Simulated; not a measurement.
# Al2P2O8, a composed functional: a self-consistent calculation at fixed positions

Program: an electronic-structure code (development build), plane waves with its own PAW datasets. The cell matches entry 2012414 of the Crystallography Open Database, at 1.038 times its volume per atom.

## Input

Lengths are in Å, energies in eV and positions fractional. Keys for the starting density, mixing and convergence are left out.

```yaml
crystal:
  lattice:
    - [5.14381293, 0.0, 0.0]
    - [-2.53603353, 4.46355347, 0.0]
    - [0.0, 0.0, 8.402955]
  atoms:
    - { symbol: Al, position: [0.3515, 0.6324, 0.0625] }
    - { symbol: Al, position: [0.6485, 0.3676, 0.5625] }
    - { symbol: P, position: [0.3152, 0.7015, 0.4368] }
    - { symbol: P, position: [0.6848, 0.2985, 0.9368] }
    - { symbol: O, position: [0.3347, 0.6661, 0.2616] }
    - { symbol: O, position: [0.6653, 0.3339, 0.7616] }
    - { symbol: O, position: [0.537, 0.973, 0.9763] }
    - { symbol: O, position: [0.463, 0.027, 0.4763] }
    - { symbol: O, position: [0.005, 0.443, 0.9851] }
    - { symbol: O, position: [0.995, 0.557, 0.4851] }
    - { symbol: O, position: [0.536, 0.441, 0.0247] }
    - { symbol: O, position: [0.464, 0.559, 0.5247] }
kpoints:
  mp_grid: { grid: [4, 4, 2], shift: [0.0, 0.0, 0.0] }
magnetization:
  spin_polarized: false
scf:
  occupations: { method: gaussian, width: 0.2221 }
  lower_state_search: "off"
hamiltonian:
  pseudopotentials: { kind: paw }
  xc:
    exchange: { pbe: { weight: 1.0, kappa: 0.711, mu: 0.1025 } }
    correlation: pbesol
basis:
  ecutwfc: 420
```

## Result

- Free energy: -6994.5379 eV per cell, -582.8782 eV per atom (its zero depends on the PAW datasets)
- Energy extrapolated to zero smearing: -6994.5379 eV per cell
- Valence electrons: 64
- k-points at the start of the run: 20
- Spin: not polarised

Electrons near each atom are the smooth valence density's integral over a sphere (radii in Å: Al 1.40, P 1.39, O 0.95). The spheres may overlap, only waves up to 11 Å⁻¹ are summed, and the values aren't ionic charges.

| Atom | Electrons |
|---|---|
| Al 1 | 5.20 |
| Al 2 | 5.20 |
| P 3 | 10.76 |
| P 4 | 10.76 |
| O 5 | 6.05 |
| O 6 | 6.05 |
| O 7 | 6.05 |
| O 8 | 6.05 |
| O 9 | 6.05 |
| O 10 | 6.05 |
| O 11 | 6.05 |
| O 12 | 6.05 |

Long-wave Fourier components of the smooth valence density, as the integral over the cell of the density times exp(-iG·r), in electrons:

| h k l | d, Å | Re | Im |
|---|---|---|---|
| 1 0 0 | 4.472 | -19.3 | 0.00 |
| 0 1 0 | 4.464 | -18.2 | 0.00 |
| 1 -1 0 | 4.441 | -20.8 | 0.00 |
| 0 0 2 | 4.202 | 25.2 | 5.53 |
| 1 0 1 | 3.948 | -11.1 | 7.58 |
| 1 0 -1 | 3.948 | 11.1 | 7.58 |
| 0 1 1 | 3.942 | 10.7 | -9.11 |
| 0 1 -1 | 3.942 | -10.7 | -9.11 |
| 1 -1 1 | 3.927 | 9.00 | 0.37 |
| 1 -1 -1 | 3.927 | -9.00 | 0.37 |
| 1 0 2 | 3.062 | -4.65 | 0.67 |
| 1 0 -2 | 3.062 | -4.65 | -0.67 |
| 0 1 2 | 3.059 | -4.43 | 2.79 |
| 0 1 -2 | 3.059 | -4.43 | -2.79 |

This state isn't known to be the ground state.
